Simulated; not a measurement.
# NiF6Pt, r2SCAN +U: a self-consistent calculation at fixed positions

Program: an electronic-structure code (development build), plane waves with its own PAW datasets. The cell is strained, with displaced atoms. It was generated, and needn't be a real material.

## Input

Lengths are in Å, energies in eV and positions fractional. Keys for the starting density, mixing and convergence are left out.

```yaml
crystal:
  lattice:
    - [4.842274, -0.17296, 0.03624]
    - [-2.570925, 4.132938, 0.053905]
    - [-2.437546, 1.512225, 4.532566]
  atoms:
    - { symbol: Ni, position: [0.501943, 0.491894, 0.489821] }
    - { symbol: F, position: [0.221489, 0.120225, 0.722226] }
    - { symbol: F, position: [0.870459, 0.357459, 0.747652] }
    - { symbol: F, position: [0.596492, 0.751402, 0.743252] }
    - { symbol: F, position: [0.809031, 0.903522, 0.239539] }
    - { symbol: F, position: [0.099202, 0.617818, 0.253482] }
    - { symbol: F, position: [0.397877, 0.233742, 0.284817] }
    - { symbol: Pt, position: [0.994963, 0.989915, 0.013245] }
kpoints:
  mp_grid: { grid: [5, 5, 4], shift: [0.0, 0.0, 0.0] }
magnetization:
  spin_polarized: true
scf:
  occupations: { method: fermi_dirac }
hamiltonian:
  pseudopotentials: { kind: paw }
  xc: r2scan
  hubbard:
    projectors: all-electron-ortho-atomic
    sites: [{ species: Ni, l: d, u_eff: 2.74 }]
basis:
  ecutwfc: 500
```

## Result

- Free energy: -23233.9766 eV per cell, -2904.2471 eV per atom (its zero depends on the PAW datasets)
- Energy extrapolated to zero smearing: -23233.9766 eV per cell
- Valence electrons: 78
- k-points at the start of the run: 51
- Spin: collinear
- Total spin moment of the cell: about 2.0 μB

Electrons near each atom are the smooth valence density's integral over a sphere (radii in Å: Ni 1.38, F 0.96, Pt 1.40). The spheres may overlap, only waves up to 11 Å⁻¹ are summed, and the values aren't ionic charges. The spin moments are the program's own, from other spheres that don't overlap.

| Atom | Electrons | Spin moment, μB |
|---|---|---|
| Ni 1 | 18.31 | 1.67 |
| F 2 | 6.84 | 0.03 |
| F 3 | 6.84 | 0.03 |
| F 4 | 6.76 | 0.02 |
| F 5 | 7.18 | 0.02 |
| F 6 | 6.84 | 0.02 |
| F 7 | 6.83 | 0.03 |
| Pt 8 | 18.91 | 0.02 |

Eigenvalues of the Hubbard occupation matrices (spin up; spin down):

- Ni 1 3d: 0.98 0.99 1.00 1.00 1.00; 0.10 0.12 0.99 1.00 1.00

Long-wave Fourier components of the smooth valence density, as its integral over the cell times exp(-iG·r), in electrons:

| h k l | d, Å | Re | Im |
|---|---|---|---|
| 0 0 1 | 4.524 | -4.19 | -1.94 |
| 1 -1 -1 | 4.092 | 1.52 | 4.17 |
| 1 0 0 | 3.887 | 0.50 | 0.89 |
| 0 1 0 | 3.832 | -0.30 | -1.33 |
| 1 -1 0 | 3.618 | 30.7 | -1.95 |
| 0 1 1 | 3.525 | 29.9 | 2.89 |
| 1 0 -1 | 3.411 | 29.9 | 4.23 |
| 1 -1 -2 | 2.666 | 17.1 | -0.01 |
| 1 0 1 | 2.634 | 20.0 | 0.14 |
| 0 1 -1 | 2.553 | 17.3 | 3.17 |
| 1 -2 -1 | 2.428 | 7.07 | -1.88 |
| 2 -1 -1 | 2.416 | 4.11 | 0.29 |
| 0 1 2 | 2.291 | -3.21 | -4.00 |
| 1 -1 1 | 2.289 | -7.75 | 0.47 |

This state isn't known to be the ground state.
